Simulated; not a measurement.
# SbMg2Na3O6, r2SCAN with spin-orbit coupling: a self-consistent calculation at fixed positions

Program: an electronic-structure code (development build), plane waves with its own PAW datasets. The cell is a known structure type with other elements put in, then strained and with its atoms displaced. It was generated, and needn't be a real material.

## Input

Lengths are in Å, energies in eV and positions fractional. Keys for the starting density, mixing and convergence are left out.

```yaml
crystal:
  lattice:
    - [2.736114, 4.742821, 0.012363]
    - [2.784456, -4.770756, 0.019428]
    - [1.813745, -0.005222, -5.535091]
  atoms:
    - { symbol: Sb, position: [0.030857, 0.011833, 0.008913] }
    - { symbol: Mg, position: [0.700776, 0.339576, 0.019599] }
    - { symbol: Mg, position: [0.354351, 0.679352, 0.028251] }
    - { symbol: Na, position: [0.49103, 0.482781, 0.541435] }
    - { symbol: Na, position: [0.857832, 0.171216, 0.566045] }
    - { symbol: Na, position: [0.130307, 0.824997, 0.51342] }
    - { symbol: O, position: [0.593778, 0.876852, 0.224473] }
    - { symbol: O, position: [0.074878, 0.388362, 0.787195] }
    - { symbol: O, position: [0.375445, 0.070907, 0.781143] }
    - { symbol: O, position: [0.98029, 0.671893, 0.182175] }
    - { symbol: O, position: [0.74224, 0.740996, 0.783736] }
    - { symbol: O, position: [0.266279, 0.252872, 0.210684] }
kpoints:
  mp_grid: { grid: [4, 4, 3], shift: [0.5, 0.5, 0.5] }
magnetization:
  noncollinear: true
  spin_orbit: true
scf:
  occupations: { method: fermi_dirac }
hamiltonian:
  pseudopotentials: { kind: paw_fr }
  xc: r2scan
basis:
  ecutwfc: 500
```

## Result

- Free energy: -18226.7988 eV per cell, -1518.8999 eV per atom (its zero depends on the PAW datasets)
- Energy extrapolated to zero smearing: -18226.7988 eV per cell
- Valence electrons: 98
- k-points at the start of the run: 24
- Spin: spinor wavefunctions, with every site's spin moment under 0.01 μB

Electrons near each atom are the smooth valence density's integral over a sphere (radii in Å: Sb 1.40, Mg 1.40, Na 1.40, O 0.95). The spheres may overlap, only waves up to 11 Å⁻¹ are summed, and the values aren't ionic charges.

| Atom | Electrons |
|---|---|
| Sb 1 | 13.70 |
| Mg 2 | 9.07 |
| Mg 3 | 9.52 |
| Na 4 | 8.54 |
| Na 5 | 8.63 |
| Na 6 | 8.49 |
| O 7 | 5.68 |
| O 8 | 5.71 |
| O 9 | 5.74 |
| O 10 | 5.85 |
| O 11 | 5.68 |
| O 12 | 5.72 |

Long-wave Fourier components of the smooth valence density, as its integral over the cell times exp(-iG·r), in electrons:

| h k l | d, Å | Re | Im |
|---|---|---|---|
| 0 0 1 | 5.545 | 14.6 | 3.16 |
| 1 -1 0 | 4.757 | 8.36 | -1.18 |
| 0 1 0 | 4.620 | 4.58 | 1.79 |
| 1 0 0 | 4.581 | 6.90 | -3.51 |
| 0 1 1 | 4.137 | 8.94 | 0.27 |
| 1 0 1 | 4.112 | -0.13 | 0.81 |
| 1 -1 1 | 3.613 | -1.06 | 0.02 |
| 1 -1 -1 | 3.608 | 1.35 | -0.72 |
| 0 1 -1 | 3.158 | -3.27 | 1.33 |
| 1 0 -1 | 3.143 | 4.41 | -2.29 |
| 0 0 2 | 2.773 | 14.9 | -15.3 |
| 1 -2 0 | 2.727 | 1.08 | -1.69 |
| 0 1 2 | 2.721 | -1.72 | 1.48 |
| 1 1 1 | 2.718 | 2.57 | -5.46 |

This state isn't known to be the ground state.
